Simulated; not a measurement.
# H2Ga4O8, a composed functional: a self-consistent calculation at fixed positions

Program: an electronic-structure code (development build), plane waves with its own PAW datasets. The cell is a known structure type with other elements put in, at an estimated volume. It was generated, and needn't be a real material.

## Input

Lengths are in Å, energies in eV and positions fractional. Keys for the starting density, mixing and convergence are left out.

```yaml
crystal:
  lattice:
    - [0.0, 4.117763, 4.117763]
    - [4.117763, 0.0, 4.117763]
    - [4.117763, 4.117763, 0.0]
  atoms:
    - { symbol: H, position: [0.375, 0.375, 0.375] }
    - { symbol: H, position: [0.625, 0.625, 0.625] }
    - { symbol: Ga, position: [0.0, 0.0, 0.0] }
    - { symbol: Ga, position: [0.5, 0.0, 0.0] }
    - { symbol: Ga, position: [0.0, 0.0, 0.5] }
    - { symbol: Ga, position: [0.0, 0.5, 0.0] }
    - { symbol: O, position: [0.22968, 0.22968, 0.22968] }
    - { symbol: O, position: [0.18904, 0.77032, 0.77032] }
    - { symbol: O, position: [0.22968, 0.22968, 0.81096] }
    - { symbol: O, position: [0.77032, 0.18904, 0.77032] }
    - { symbol: O, position: [0.81096, 0.22968, 0.22968] }
    - { symbol: O, position: [0.77032, 0.77032, 0.77032] }
    - { symbol: O, position: [0.22968, 0.81096, 0.22968] }
    - { symbol: O, position: [0.77032, 0.77032, 0.18904] }
kpoints:
  mp_grid: { grid: [4, 4, 4], shift: [0.0, 0.0, 0.0] }
magnetization:
  spin_polarized: false
scf:
  occupations: { method: fermi_dirac, width: 0.0431 }
  lower_state_search: "off"
hamiltonian:
  pseudopotentials: { kind: paw }
  xc: { exchange: { rpbe: 0.65, rpw86: 0.35 }, correlation: vwn5 }
total_charge: -1
basis:
  ecutwfc: 420
```

## Result

- Free energy: -19972.5105 eV per cell, -1426.6079 eV per atom (its zero depends on the PAW datasets)
- Energy extrapolated to zero smearing: -19972.4775 eV per cell
- Valence electrons: 103
- k-points at the start of the run: 8
- Spin: not polarised

Electrons near each atom are the smooth valence density's integral over a sphere (radii in Å: H 0.66, Ga 1.40, O 0.95). The spheres may overlap, only waves up to 11 Å⁻¹ are summed, and the values aren't ionic charges.

| Atom | Electrons |
|---|---|
| H 1 | 0.36 |
| H 2 | 0.36 |
| Ga 3 | 13.68 |
| Ga 4 | 13.68 |
| Ga 5 | 13.68 |
| Ga 6 | 13.68 |
| O 7 | 5.82 |
| O 8 | 5.82 |
| O 9 | 5.82 |
| O 10 | 5.82 |
| O 11 | 5.82 |
| O 12 | 5.82 |
| O 13 | 5.82 |
| O 14 | 5.82 |

Long-wave Fourier components of the smooth valence density, as its integral over the cell times exp(-iG·r), in electrons:

| h k l | d, Å | Re | Im |
|---|---|---|---|
| 0 0 1 | 4.755 | 28.7 | 0.00 |
| 0 1 0 | 4.755 | 28.7 | 0.00 |
| 1 0 0 | 4.755 | 28.7 | 0.00 |
| 1 1 1 | 4.755 | -28.7 | 0.00 |
| 0 1 -1 | 2.912 | 3.25 | 0.00 |
| 1 0 -1 | 2.912 | 3.25 | 0.00 |
| 1 1 2 | 2.912 | -3.25 | 0.00 |
| 1 2 1 | 2.912 | -3.25 | 0.00 |
| 1 -1 0 | 2.912 | 3.25 | 0.00 |
| 2 1 1 | 2.912 | -3.25 | 0.00 |
| 0 1 2 | 2.483 | 14.6 | 0.00 |
| 0 2 1 | 2.483 | 14.6 | 0.00 |
| 1 0 2 | 2.483 | 14.6 | 0.00 |
| 1 1 -1 | 2.483 | -14.6 | 0.00 |

This state isn't known to be the ground state.
